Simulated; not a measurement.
# Sr2Te2O6, PBEsol: a self-consistent calculation at fixed positions

Program: an electronic-structure code (development build), plane waves with its own PAW datasets. The cell is a known structure type with other elements put in, then strained and with its atoms displaced. It was generated, and needn't be a real material.

## Input

Lengths are in Å, energies in eV and positions fractional. Keys for the starting density, mixing and convergence are left out.

```yaml
crystal:
  lattice:
    - [6.673958, 0.052919, -0.039058]
    - [0.044097, 5.614131, 0.016624]
    - [-1.37997, 0.002165, 4.344294]
  atoms:
    - { symbol: Sr, position: [0.701066, 0.225696, 0.360982] }
    - { symbol: Sr, position: [0.312581, 0.741995, 0.691163] }
    - { symbol: Te, position: [0.171784, 0.240994, 0.090783] }
    - { symbol: Te, position: [0.840133, 0.763413, 0.950177] }
    - { symbol: O, position: [0.10879, 0.253599, 0.677403] }
    - { symbol: O, position: [0.90436, 0.775204, 0.327794] }
    - { symbol: O, position: [0.328226, 0.476324, 0.18061] }
    - { symbol: O, position: [0.683082, 0.987045, 0.834404] }
    - { symbol: O, position: [0.650244, 0.511062, 0.846241] }
    - { symbol: O, position: [0.349741, 0.995271, 0.194538] }
kpoints:
  mp_grid: { grid: [3, 3, 4], shift: [0.0, 0.0, 0.0] }
magnetization:
  spin_polarized: false
scf:
  occupations: { method: tetrahedron }
  lower_state_search: "off"
hamiltonian:
  pseudopotentials: { kind: paw }
  xc: pbesol
basis:
  ecutwfc: 420
```

## Result

- Free energy: -24152.4602 eV per cell, -2415.2460 eV per atom (its zero depends on the PAW datasets)
- Valence electrons: 88
- k-points at the start of the run: 19
- Spin: not polarised

Electrons near each atom are the smooth valence density's integral over a sphere (radii in Å: Sr 1.40, Te 1.40, O 0.95). The spheres may overlap, only waves up to 11 Å⁻¹ are summed, and the values aren't ionic charges.

| Atom | Electrons |
|---|---|
| Sr 1 | 7.99 |
| Sr 2 | 8.00 |
| Te 3 | 15.92 |
| Te 4 | 16.50 |
| O 5 | 5.76 |
| O 6 | 5.95 |
| O 7 | 5.92 |
| O 8 | 6.04 |
| O 9 | 5.72 |
| O 10 | 5.81 |

Long-wave Fourier components of the smooth valence density, as its integral over the cell times exp(-iG·r), in electrons:

| h k l | d, Å | Re | Im |
|---|---|---|---|
| 1 0 0 | 6.348 | 5.80 | -0.48 |
| 0 1 0 | 5.614 | 3.40 | 0.17 |
| 0 0 1 | 4.336 | 19.6 | -2.37 |
| 1 0 -1 | 4.241 | 12.7 | 1.70 |
| 1 1 0 | 4.241 | -14.0 | 3.16 |
| 1 -1 0 | 4.170 | 17.1 | 2.54 |
| 0 1 1 | 3.442 | -10.5 | 0.83 |
| 0 1 -1 | 3.421 | 10.1 | 4.35 |
| 1 1 -1 | 3.393 | -23.2 | -2.89 |
| 1 -1 -1 | 3.375 | 25.9 | 0.90 |
| 2 0 0 | 3.174 | -22.7 | 1.54 |
| 1 0 1 | 3.156 | -5.80 | -0.40 |
| 2 0 -1 | 3.048 | -19.1 | 0.29 |
| 0 2 0 | 2.807 | -17.1 | 1.87 |

This state isn't known to be the ground state.
